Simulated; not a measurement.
# NCH3, a composed functional: a self-consistent calculation at fixed positions

Program: an electronic-structure code (development build), plane waves with its own PAW datasets. The system is an isolated atom, molecule or cluster in a periodic box.

## Input

Lengths are in Å, energies in eV and positions fractional. Keys for the starting density, mixing and convergence are left out.

```yaml
crystal:
  lattice:
    - [10.8732, 0.0, 0.0]
    - [0.0, 11.329047, 0.0]
    - [0.0, 0.0, 11.335261]
  atoms:
    - { symbol: "N", position: [0.575751597, 0.461590143, 0.514334578] }
    - { symbol: C, position: [0.496117329, 0.527741397, 0.483274328] }
    - { symbol: H, position: [0.55386962, 0.407177924, 0.593045283] }
    - { symbol: H, position: [0.424248403, 0.566868145, 0.540143548] }
    - { symbol: H, position: [0.519055526, 0.592822076, 0.406954717] }
kpoints:
  mp_grid: { grid: [1, 1, 1], shift: [0.0, 0.0, 0.0] }
magnetization:
  spin_polarized: false
scf:
  occupations: { method: gaussian, width: 0.0345 }
  lower_state_search: "off"
hamiltonian:
  pseudopotentials: { kind: paw }
  xc: { exchange: { slater: 0.35, b88: 0.65 }, correlation: lda }
basis:
  ecutwfc: 420
```

## Result

- Free energy: -685.1707 eV per cell, -137.0341 eV per atom (its zero depends on the PAW datasets)
- Energy extrapolated to zero smearing: -685.1707 eV per cell
- Valence electrons: 12
- k-points at the start of the run: 1
- Spin: not polarised

Electrons near each atom are the smooth valence density's integral over a sphere (radii in Å: N 1.02, C 1.06, H 0.66). The spheres may overlap, only waves up to 11 Å⁻¹ are summed, and the values aren't ionic charges.

| Atom | Electrons |
|---|---|
| N 1 | 5.44 |
| C 2 | 4.93 |
| H 3 | 0.81 |
| H 4 | 0.86 |
| H 5 | 0.80 |

Long-wave Fourier components of the smooth valence density, as its integral over the cell times exp(-iG·r), in electrons:

| h k l | d, Å | Re | Im |
|---|---|---|---|
| 0 0 1 | 11.335 | -11.2 | 0.18 |
| 0 1 0 | 11.329 | -11.0 | -0.15 |
| 1 0 0 | 10.873 | -10.8 | 2.25 |
| 0 1 1 | 8.013 | 10.9 | -0.01 |
| 0 1 -1 | 8.013 | 9.78 | 0.34 |
| 1 0 1 | 7.847 | 9.91 | -2.22 |
| 1 0 -1 | 7.847 | 10.3 | -2.03 |
| 1 1 0 | 7.845 | 10.7 | -2.07 |
| 1 -1 0 | 7.845 | 9.07 | -2.10 |
| 1 1 1 | 6.451 | -10.5 | 2.20 |
| 1 1 -1 | 6.451 | -9.72 | 1.66 |
| 1 -1 1 | 6.451 | -7.81 | 1.94 |
| 1 -1 -1 | 6.451 | -9.20 | 2.10 |
| 0 0 2 | 5.668 | 9.28 | -0.37 |

This state isn't known to be the ground state.
